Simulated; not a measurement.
# Pt3Zn, ωPBEh: a self-consistent calculation at fixed positions

Program: an electronic-structure code (development build), plane waves with its own PAW datasets. The cell matches entry 1522607 of the Crystallography Open Database, at 1.023 times its volume per atom.

## Input

Lengths are in Å, energies in eV and positions fractional. Keys for the starting density, mixing and convergence are left out.

```yaml
crystal:
  lattice:
    - [3.922719, 0.0, 0.0]
    - [0.0, 3.922719, 0.0]
    - [0.0, 0.0, 3.922719]
  atoms:
    - { symbol: Pt, position: [0.0, 0.5, 0.5] }
    - { symbol: Pt, position: [0.5, 0.0, 0.5] }
    - { symbol: Pt, position: [0.5, 0.5, 0.0] }
    - { symbol: Zn, position: [0.0, 0.0, 0.0] }
kpoints:
  mp_grid: { grid: [3, 3, 3], shift: [0, 0, 0] }
magnetization:
  spin_polarized: false
scf:
  occupations: { method: fermi_dirac }
hamiltonian:
  pseudopotentials: { kind: paw }
  xc: wpbeh
basis:
  ecutwfc: 420
```

## Result

The hybrid ran on the mesh above. Its free energy and density were then corrected to a 5×5×5 mesh, by adding the change that a PBE run showed between the two meshes.

- Free energy: -40862.5159 eV per cell, -10215.6290 eV per atom (its zero depends on the PAW datasets)
- Valence electrons: 66
- k-points at the start of the run: 4
- Spin: not polarised

Electrons near each atom are the smooth valence density's integral over a sphere (radii in Å: Pt 1.40, Zn 1.40). The spheres may overlap, only waves up to 11 Å⁻¹ are summed, and the values aren't ionic charges.

| Atom | Electrons |
|---|---|
| Pt 1 | 17.04 |
| Pt 2 | 17.04 |
| Pt 3 | 17.04 |
| Zn 4 | 11.38 |

Long-wave Fourier components of the smooth valence density, as its integral over the cell times exp(-iG·r), in electrons:

| h k l | d, Å | Re | Im |
|---|---|---|---|
| 0 0 1 | 3.923 | -3.68 | 0.00 |
| 0 1 0 | 3.923 | -3.68 | 0.00 |
| 1 0 0 | 3.923 | -3.68 | 0.00 |
| 0 1 1 | 2.774 | -1.98 | 0.00 |
| 0 1 -1 | 2.774 | -1.98 | 0.00 |
| 1 0 1 | 2.774 | -1.98 | 0.00 |
| 1 0 -1 | 2.774 | -1.98 | 0.00 |
| 1 1 0 | 2.774 | -1.98 | 0.00 |
| 1 -1 0 | 2.774 | -1.98 | 0.00 |
| 1 1 1 | 2.265 | 30.3 | 0.00 |
| 1 1 -1 | 2.265 | 30.3 | 0.00 |
| 1 -1 1 | 2.265 | 30.3 | 0.00 |
| 1 -1 -1 | 2.265 | 30.3 | 0.00 |
| 0 0 2 | 1.961 | 24.8 | 0.00 |

This state isn't known to be the ground state.
